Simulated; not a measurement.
# NO, PBE: a self-consistent calculation at fixed positions

Program: an electronic-structure code (development build), plane waves with its own PAW datasets. The cell is a known structure type with other elements put in, then strained and with its atoms displaced. It was generated, and needn't be a real material.

## Input

Lengths are in Å, energies in eV and positions fractional. Keys for the starting density, mixing and convergence are left out.

```yaml
crystal:
  lattice:
    - [-0.050839, 2.106427, 2.001487]
    - [1.935538, 0.052402, 1.898245]
    - [1.99728, 2.064928, -0.00934]
  atoms:
    - { symbol: "N", position: [0.025425, 0.060733, 0.976099] }
    - { symbol: O, position: [0.400733, 0.52137, 0.526254] }
kpoints:
  mp_grid: { grid: [7, 8, 8], shift: [0.5, 0.0, 0.0] }
magnetization:
  spin_polarized: false
scf:
  occupations: { method: fermi_dirac }
  lower_state_search: "off"
hamiltonian:
  pseudopotentials: { kind: paw }
  xc: pbe
basis:
  ecutwfc: 420
```

## Result

- Free energy: -944.2094 eV per cell, -472.1047 eV per atom (its zero depends on the PAW datasets)
- Energy extrapolated to zero smearing: -944.1907 eV per cell
- Valence electrons: 11
- k-points at the start of the run: 226
- Spin: not polarised

Electrons near each atom are the smooth valence density's integral over a sphere (radii in Å: N 1.02, O 0.95). The spheres may overlap, only waves up to 11 Å⁻¹ are summed, and the values aren't ionic charges.

| Atom | Electrons |
|---|---|
| N 1 | 4.35 |
| O 2 | 5.38 |

Long-wave Fourier components of the smooth valence density, as the integral over the cell of the density times exp(-iG·r), in electrons:

| h k l | d, Å | Re | Im |
|---|---|---|---|
| 1 0 0 | 2.386 | -0.44 | -2.36 |
| 0 0 1 | 2.322 | -1.02 | 0.87 |
| 1 1 1 | 2.303 | -1.04 | -1.91 |
| 0 1 0 | 2.225 | -1.15 | -0.36 |
| 1 0 1 | 2.058 | 4.65 | 1.32 |
| 0 1 1 | 1.989 | 4.53 | -1.27 |
| 1 1 0 | 1.951 | 4.21 | 0.42 |
| 2 1 1 | 1.450 | 1.78 | 0.89 |
| 1 1 2 | 1.436 | 2.41 | 0.05 |
| 1 0 -1 | 1.434 | 2.02 | 0.91 |
| 1 -1 0 | 1.425 | 1.94 | 1.26 |
| 0 1 -1 | 1.383 | 2.24 | -0.36 |
| 1 2 1 | 1.355 | 1.94 | -0.25 |
| 2 0 1 | 1.252 | 0.00 | -1.01 |

This state isn't known to be the ground state.
